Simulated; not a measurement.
# Ni2P2, r2SCAN: a self-consistent calculation at fixed positions

Program: an electronic-structure code (development build), plane waves with its own PAW datasets. The cell is a known structure type with other elements put in, at an estimated volume. It was generated, and needn't be a real material.

## Input

Lengths are in Å, energies in eV and positions fractional. Keys for the starting density, mixing and convergence are left out.

```yaml
crystal:
  lattice:
    - [5.03133582, 2.51566791, 2.51566791]
    - [2.51566791, 5.03133582, 2.51566791]
    - [2.51566791, 2.51566791, 5.03133582]
  atoms:
    - { symbol: Ni, position: [0.0, 0.0, 0.0], spin: 3.0 }
    - { symbol: Ni, position: [0.5, 0.5, 0.5], spin: 3.0 }
    - { symbol: P, position: [0.25, 0.25, 0.25] }
    - { symbol: P, position: [0.75, 0.75, 0.75] }
kpoints:
  mp_grid: { grid: [6, 6, 6], shift: [0.5, 0.5, 0.5] }
magnetization:
  spin_polarized: true
scf:
  occupations: { method: fermi_dirac }
hamiltonian:
  pseudopotentials: { kind: paw }
  xc: r2scan
basis:
  ecutwfc: 500
```

## Result

- Free energy: -13208.3424 eV per cell, -3302.0856 eV per atom (its zero depends on the PAW datasets)
- Energy extrapolated to zero smearing: -13208.2980 eV per cell
- Valence electrons: 46
- k-points at the start of the run: 28
- Spin: collinear, with every site's spin moment under 0.01 μB

Electrons near each atom are the smooth valence density's integral over a sphere (radii in Å: Ni 1.38, P 1.39). The spheres may overlap, only waves up to 11 Å⁻¹ are summed, and the values aren't ionic charges.

| Atom | Electrons |
|---|---|
| Ni 1 | 17.49 |
| Ni 2 | 17.49 |
| P 3 | 4.36 |
| P 4 | 4.36 |

Long-wave Fourier components of the smooth valence density, as the integral over the cell of the density times exp(-iG·r), in electrons:

| h k l | d, Å | Re | Im |
|---|---|---|---|
| 0 1 1 | 2.905 | 23.6 | 0.00 |
| 1 0 1 | 2.905 | 23.6 | 0.00 |
| 1 1 0 | 2.905 | 23.6 | 0.00 |
| 2 2 2 | 2.905 | 23.6 | 0.00 |
| 1 1 2 | 2.516 | 26.7 | 0.00 |
| 1 2 1 | 2.516 | 26.7 | 0.00 |
| 2 1 1 | 2.516 | 26.7 | 0.00 |
| 0 1 -1 | 1.779 | 19.0 | 0.00 |
| 1 0 -1 | 1.779 | 19.0 | 0.00 |
| 1 -1 0 | 1.779 | 19.0 | 0.00 |
| 2 3 3 | 1.779 | 19.0 | 0.00 |
| 3 2 3 | 1.779 | 19.0 | 0.00 |
| 3 3 2 | 1.779 | 19.0 | 0.00 |
| 0 0 2 | 1.517 | 16.3 | 0.00 |

This state isn't known to be the ground state.
